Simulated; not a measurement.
# ScNi5, a composed functional: a self-consistent calculation at fixed positions

Program: an electronic-structure code (development build), plane waves with its own PAW datasets. The cell is strained, with displaced atoms. It was generated, and needn't be a real material.

## Input

Lengths are in Å, energies in eV and positions fractional. Keys for the starting density, mixing and convergence are left out.

```yaml
crystal:
  lattice:
    - [2.383794, 4.088816, -0.022695]
    - [-2.341218, 4.064235, -0.037444]
    - [0.0117, -0.027543, 3.739536]
  atoms:
    - { symbol: Sc, position: [0.955976, 0.027293, 0.047843] }
    - { symbol: Ni, position: [0.578727, 0.476548, 0.481877] }
    - { symbol: Ni, position: [0.479494, 0.002429, 0.58412] }
    - { symbol: Ni, position: [0.018892, 0.52028, 0.458482] }
    - { symbol: Ni, position: [0.310667, 0.333156, 0.026557] }
    - { symbol: Ni, position: [0.720238, 0.671131, 0.036835] }
kpoints:
  mp_grid: { grid: [3, 3, 3], shift: [0, 0, 0] }
magnetization:
  spin_polarized: false
scf:
  occupations: { method: fermi_dirac, width: 0.1219 }
hamiltonian:
  pseudopotentials: { kind: paw }
  xc: { preset: r2scan0, exx: 0.079 }
basis:
  ecutwfc: 500
```

## Result

The hybrid ran on the mesh above. Its free energy and density were then corrected to a 5×5×5 mesh, by adding the change that an r2SCAN run showed between the two meshes.

- Free energy: -31360.7829 eV per cell, -5226.7972 eV per atom (its zero depends on the PAW datasets)
- Valence electrons: 101
- k-points at the start of the run: 14
- Spin: not polarised

Electrons near each atom are the smooth valence density's integral over a sphere (radii in Å: Sc 1.40, Ni 1.38). The spheres may overlap, only waves up to 11 Å⁻¹ are summed, and the values aren't ionic charges.

| Atom | Electrons |
|---|---|
| Sc 1 | 9.62 |
| Ni 2 | 18.23 |
| Ni 3 | 18.29 |
| Ni 4 | 18.79 |
| Ni 5 | 18.46 |
| Ni 6 | 18.65 |

Long-wave Fourier components of the smooth valence density, as the integral over the cell of the density times exp(-iG·r), in electrons:

| h k l | d, Å | Re | Im |
|---|---|---|---|
| 1 0 0 | 4.106 | -14.6 | 6.54 |
| 1 1 0 | 4.076 | -29.4 | 0.00 |
| 0 1 0 | 4.069 | -22.3 | -1.70 |
| 0 0 1 | 3.739 | -5.79 | -6.16 |
| 1 1 -1 | 2.776 | -2.16 | 8.09 |
| 0 1 -1 | 2.771 | 6.34 | -12.7 |
| 1 0 -1 | 2.767 | 5.72 | 7.74 |
| 1 0 1 | 2.762 | 10.9 | -10.1 |
| 0 1 1 | 2.736 | 7.79 | 11.8 |
| 1 1 1 | 2.735 | -0.07 | 2.60 |
| 2 1 0 | 2.366 | 17.6 | 13.5 |
| 1 -1 0 | 2.362 | 13.3 | -8.73 |
| 1 2 0 | 2.345 | 15.0 | -6.24 |
| 2 0 0 | 2.053 | 12.4 | -3.05 |

This state isn't known to be the ground state. Spin polarisation was switched off, and a magnetic state may lie much lower.
